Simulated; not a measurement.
# SnHgK2Se4, a composed functional: a self-consistent calculation at fixed positions

Program: an electronic-structure code (development build), plane waves with its own PAW datasets. The cell is strained, with displaced atoms. It was generated, and needn't be a real material.

## Input

Lengths are in Å, energies in eV and positions fractional. Keys for the starting density, mixing and convergence are left out.

```yaml
crystal:
  lattice:
    - [-4.134432, 3.986147, 3.405846]
    - [4.126179, -3.966129, 3.373025]
    - [3.975546, 3.807243, -3.382606]
  atoms:
    - { symbol: Sn, position: [0.506397, 0.512889, 0.010772] }
    - { symbol: Hg, position: [0.000642, 0.986538, 0.993537] }
    - { symbol: K, position: [0.493495, 0.005877, 0.507948] }
    - { symbol: K, position: [0.006518, 0.509738, 0.505335] }
    - { symbol: Se, position: [0.568681, 0.558555, 0.656347] }
    - { symbol: Se, position: [0.430405, 0.084773, 0.998091] }
    - { symbol: Se, position: [0.902927, 0.905813, 0.344262] }
    - { symbol: Se, position: [0.110338, 0.442925, 0.001828] }
kpoints:
  mp_grid: { grid: [4, 4, 3], shift: [0.5, 0.5, 0.5] }
magnetization:
  spin_polarized: false
scf:
  occupations: { method: fermi_dirac, width: 0.1401 }
  lower_state_search: "off"
hamiltonian:
  pseudopotentials: { kind: paw }
  xc: { exchange: r2scan, correlation: pbesol }
basis:
  ecutwfc: 500
```

## Result

- Free energy: -44924.6605 eV per cell, -5615.5826 eV per atom (its zero depends on the PAW datasets)
- Energy extrapolated to zero smearing: -44924.6604 eV per cell
- Valence electrons: 116
- k-points at the start of the run: 24
- Spin: not polarised

Electrons near each atom are the smooth valence density's integral over a sphere (radii in Å: Sn 1.40, Hg 1.40, K 1.40, Se 1.40). The spheres may overlap, only waves up to 11 Å⁻¹ are summed, and the values aren't ionic charges.

| Atom | Electrons |
|---|---|
| Sn 1 | 12.39 |
| Hg 2 | 18.64 |
| K 3 | 7.84 |
| K 4 | 7.84 |
| Se 5 | 15.16 |
| Se 6 | 15.11 |
| Se 7 | 15.19 |
| Se 8 | 15.16 |

Long-wave Fourier components of the smooth valence density, as its integral over the cell times exp(-iG·r), in electrons:

| h k l | d, Å | Re | Im |
|---|---|---|---|
| 1 -1 0 | 5.729 | 27.5 | -1.81 |
| 0 0 1 | 5.504 | 26.6 | 0.57 |
| 1 0 -1 | 5.203 | 2.59 | -2.60 |
| 0 1 0 | 5.192 | 3.14 | 3.31 |
| 1 0 0 | 5.128 | 2.48 | -1.20 |
| 0 1 -1 | 5.099 | 3.01 | 1.62 |
| 1 -1 -1 | 4.048 | 8.38 | 1.13 |
| 1 -1 1 | 3.894 | 10.5 | -0.02 |
| 1 1 -1 | 3.389 | -12.5 | 0.24 |
| 2 -1 -1 | 3.222 | 7.88 | 28.7 |
| 1 -2 0 | 3.209 | 4.28 | -35.8 |
| 2 -1 0 | 3.164 | 7.55 | 33.9 |
| 1 -2 1 | 3.147 | 3.91 | -36.0 |
| 0 1 1 | 3.135 | 6.20 | -28.9 |

This state isn't known to be the ground state.
